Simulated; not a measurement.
# CuO2H2, r2SCANh: a self-consistent calculation at fixed positions

Program: an electronic-structure code (development build), plane waves with its own PAW datasets. The cell is a known structure type with other elements put in, at an estimated volume. It was generated, and needn't be a real material.

## Input

Lengths are in Å, energies in eV and positions fractional. Keys for the starting density, mixing and convergence are left out.

```yaml
crystal:
  lattice:
    - [1.528688, 2.647764, 0.0]
    - [-1.528688, 2.647764, 0.0]
    - [0.0, 0.0, 4.637637]
  atoms:
    - { symbol: Cu, position: [0.0, 0.0, 0.0], spin: 1.0 }
    - { symbol: O, position: [0.3333, 0.3334, 0.2216] }
    - { symbol: O, position: [0.6667, 0.6666, 0.7784] }
    - { symbol: H, position: [0.3333, 0.3334, 0.4303] }
    - { symbol: H, position: [0.6667, 0.6666, 0.5697] }
kpoints:
  mp_grid: { grid: [7, 7, 4], shift: [0, 0, 0] }
magnetization:
  spin_polarized: true
scf:
  occupations: { method: fermi_dirac }
hamiltonian:
  pseudopotentials: { kind: paw }
  xc: r2scanh
basis:
  ecutwfc: 500
```

## Result

- Free energy: -7797.9602 eV per cell, -1559.5920 eV per atom (its zero depends on the PAW datasets)
- Energy extrapolated to zero smearing: -7797.9601 eV per cell
- Valence electrons: 33
- k-points at the start of the run: 60
- Spin: collinear
- Total spin moment of the cell: about 1.0 μB

Electrons near each atom are the smooth valence density's integral over a sphere (radii in Å: Cu 1.40, O 0.95, H 0.66). The spheres may overlap, only waves up to 11 Å⁻¹ are summed, and the values aren't ionic charges. The spin moments are the program's own, from other spheres that don't overlap.

| Atom | Electrons | Spin moment, μB |
|---|---|---|
| Cu 1 | 18.92 | 0.79 |
| O 2 | 5.93 | 0.05 |
| O 3 | 5.93 | 0.05 |
| H 4 | 1.06 | 0.00 |
| H 5 | 1.06 | 0.00 |

Long-wave Fourier components of the smooth valence density, as the integral over the cell of the density times exp(-iG·r), in electrons:

| h k l | d, Å | Re | Im |
|---|---|---|---|
| 0 0 1 | 4.638 | 17.3 | 0.00 |
| 0 1 0 | 2.648 | 9.06 | 0.00 |
| 1 1 0 | 2.648 | 9.04 | 0.00 |
| 1 0 0 | 2.648 | 9.04 | 0.00 |
| 0 0 2 | 2.319 | 6.09 | 0.00 |
| 0 1 1 | 2.299 | 5.78 | 0.00 |
| 0 1 -1 | 2.299 | 18.9 | 0.00 |
| 1 1 1 | 2.299 | 18.7 | 0.00 |
| 1 1 -1 | 2.299 | 5.82 | 0.00 |
| 1 0 1 | 2.299 | 5.82 | 0.00 |
| 1 0 -1 | 2.299 | 18.7 | 0.00 |
| 0 1 2 | 1.744 | 11.2 | 0.00 |
| 0 1 -2 | 1.744 | 13.5 | 0.00 |
| 1 0 2 | 1.744 | 11.3 | 0.00 |

This state isn't known to be the ground state.
